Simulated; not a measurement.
# GaO2Si2, PBE: a self-consistent calculation at fixed positions

Program: an electronic-structure code (development build), plane waves with its own PAW datasets. The cell is a known structure type with other elements put in, then strained and with its atoms displaced. It was generated, and needn't be a real material.

## Input

Lengths are in Å, energies in eV and positions fractional. Keys for the starting density, mixing and convergence are left out.

```yaml
crystal:
  lattice:
    - [3.809099, 0.008664, -0.05707]
    - [-1.897046, 3.324704, -0.027464]
    - [-0.091309, -0.103456, 6.025679]
  atoms:
    - { symbol: Ga, position: [0.966616, 0.000528, 0.999005] }
    - { symbol: O, position: [0.330036, 0.635497, 0.659036] }
    - { symbol: O, position: [0.666247, 0.333859, 0.362456] }
    - { symbol: Si, position: [0.377887, 0.750648, 0.29623] }
    - { symbol: Si, position: [0.62904, 0.344964, 0.698028] }
kpoints:
  mp_grid: { grid: [5, 5, 3], shift: [0.5, 0.5, 0.5] }
magnetization:
  spin_polarized: false
scf:
  occupations: { method: fermi_dirac, width: 0.066 }
  lower_state_search: "off"
hamiltonian:
  pseudopotentials: { kind: paw }
  xc: pbe
basis:
  ecutwfc: 420
```

## Result

- Free energy: -6186.6521 eV per cell, -1237.3304 eV per atom (its zero depends on the PAW datasets)
- Energy extrapolated to zero smearing: -6186.6376 eV per cell
- Valence electrons: 33
- k-points at the start of the run: 38
- Spin: not polarised

Electrons near each atom are the smooth valence density's integral over a sphere (radii in Å: Ga 1.40, O 0.95, Si 1.40). The spheres may overlap, only waves up to 11 Å⁻¹ are summed, and the values aren't ionic charges.

| Atom | Electrons |
|---|---|
| Ga 1 | 11.80 |
| O 2 | 5.56 |
| O 3 | 5.59 |
| Si 4 | 3.08 |
| Si 5 | 3.20 |

Long-wave Fourier components of the smooth valence density, as its integral over the cell times exp(-iG·r), in electrons:

| h k l | d, Å | Re | Im |
|---|---|---|---|
| 0 0 1 | 6.021 | 3.37 | 0.49 |
| 0 1 0 | 3.328 | 3.32 | -0.34 |
| 1 0 0 | 3.310 | 2.95 | 1.96 |
| 1 -1 0 | 3.300 | 4.19 | 2.03 |
| 0 0 2 | 3.010 | 4.79 | 0.42 |
| 0 1 -1 | 2.955 | 16.1 | 1.85 |
| 1 0 -1 | 2.955 | 6.82 | 1.49 |
| 1 -1 -1 | 2.905 | 15.9 | 1.36 |
| 1 -1 1 | 2.882 | 6.12 | 2.95 |
| 0 1 1 | 2.872 | 7.86 | -0.45 |
| 1 0 1 | 2.850 | 16.2 | 1.41 |
| 1 0 -2 | 2.276 | 14.5 | 2.45 |
| 0 1 -2 | 2.271 | 3.62 | -1.26 |
| 1 -1 -2 | 2.234 | 2.45 | 1.39 |

This state isn't known to be the ground state.
